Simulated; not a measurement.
# B2Ir3Er, PBE +U: a self-consistent calculation at fixed positions

Program: an electronic-structure code (development build), plane waves with its own PAW datasets. The cell matches entry 1510668 of the Crystallography Open Database, at 1.025 times its volume per atom.

## Input

Lengths are in Å, energies in eV and positions fractional. Keys for the starting density, mixing and convergence are left out.

```yaml
crystal:
  lattice:
    - [2.72716908, 4.72880732, 0.0]
    - [2.72716908, -4.72880732, 0.0]
    - [0.06548433, 0.0, -3.12630684]
  atoms:
    - { symbol: B, position: [0.333, 0.667, 0.0], spin: 0.0 }
    - { symbol: B, position: [0.667, 0.333, 0.0], spin: 0.0 }
    - { symbol: Ir, position: [0.5, 0.0, 0.5], spin: 1.0 }
    - { symbol: Ir, position: [0.0, 0.5, 0.5], spin: 1.0 }
    - { symbol: Ir, position: [0.5, 0.5, 0.5], spin: 1.0 }
    - { symbol: Er, position: [0.0, 0.0, 0.0], spin: 3.0 }
kpoints:
  mp_grid: { grid: [4, 4, 6], shift: [0.0, 0.0, 0.5] }
magnetization:
  spin_polarized: true
scf:
  occupations: { method: fermi_dirac, width: 0.0303 }
hamiltonian:
  pseudopotentials: { kind: paw }
  xc: pbe
  hubbard:
    projectors: all-electron-ortho-atomic
    sites: [{ species: Er, l: f, u_eff: 6.07 }]
basis:
  ecutwfc: 420
```

## Result

- Free energy: -48208.2583 eV per cell, -8034.7097 eV per atom (its zero depends on the PAW datasets)
- Energy extrapolated to zero smearing: -48208.2564 eV per cell
- Valence electrons: 79
- k-points at the start of the run: 48 (the crystal's symmetry wasn't imposed)
- Spin: collinear
- Total spin moment of the cell: about 3.0 μB

Electrons near each atom are the smooth valence density's integral over a sphere (radii in Å: B 1.15, Ir 1.40, Er 1.40). The spheres may overlap, only waves up to 11 Å⁻¹ are summed, and the values aren't ionic charges. The spin moments are the program's own, from other spheres that don't overlap.

| Atom | Electrons | Spin moment, μB |
|---|---|---|
| B 1 | 3.16 | 0.00 |
| B 2 | 3.16 | 0.00 |
| Ir 3 | 16.33 | 0.00 |
| Ir 4 | 16.33 | 0.00 |
| Ir 5 | 16.32 | 0.00 |
| Er 6 | 19.86 | 3.01 |

Eigenvalues of the Hubbard occupation matrices (spin up; spin down):

- Er 6 4f: 1.00 1.00 1.00 1.00 1.00 1.00 1.00; 0.01 0.01 0.01 1.00 1.00 1.00 1.00

Long-wave Fourier components of the smooth valence density, as its integral over the cell times exp(-iG·r), in electrons:

| h k l | d, Å | Re | Im |
|---|---|---|---|
| 1 -1 0 | 4.729 | 2.30 | 0.00 |
| 0 1 0 | 4.724 | 2.33 | 0.00 |
| 1 0 0 | 4.724 | 2.33 | 0.00 |
| 0 0 1 | 3.126 | -13.4 | 0.00 |
| 1 -2 0 | 2.729 | 6.50 | 0.00 |
| 2 -1 0 | 2.729 | 6.50 | 0.00 |
| 1 1 0 | 2.727 | 6.50 | 0.00 |
| 0 1 1 | 2.629 | 20.5 | 0.00 |
| 1 0 1 | 2.629 | 20.5 | 0.00 |
| 1 -1 1 | 2.608 | 20.4 | 0.00 |
| 1 -1 -1 | 2.608 | 20.4 | 0.00 |
| 0 1 -1 | 2.586 | 20.2 | 0.00 |
| 1 0 -1 | 2.586 | 20.2 | 0.00 |
| 2 -2 0 | 2.364 | 33.4 | 0.00 |

This state isn't known to be the ground state. An open f shell has many self-consistent states, and a run often ends in a higher one.
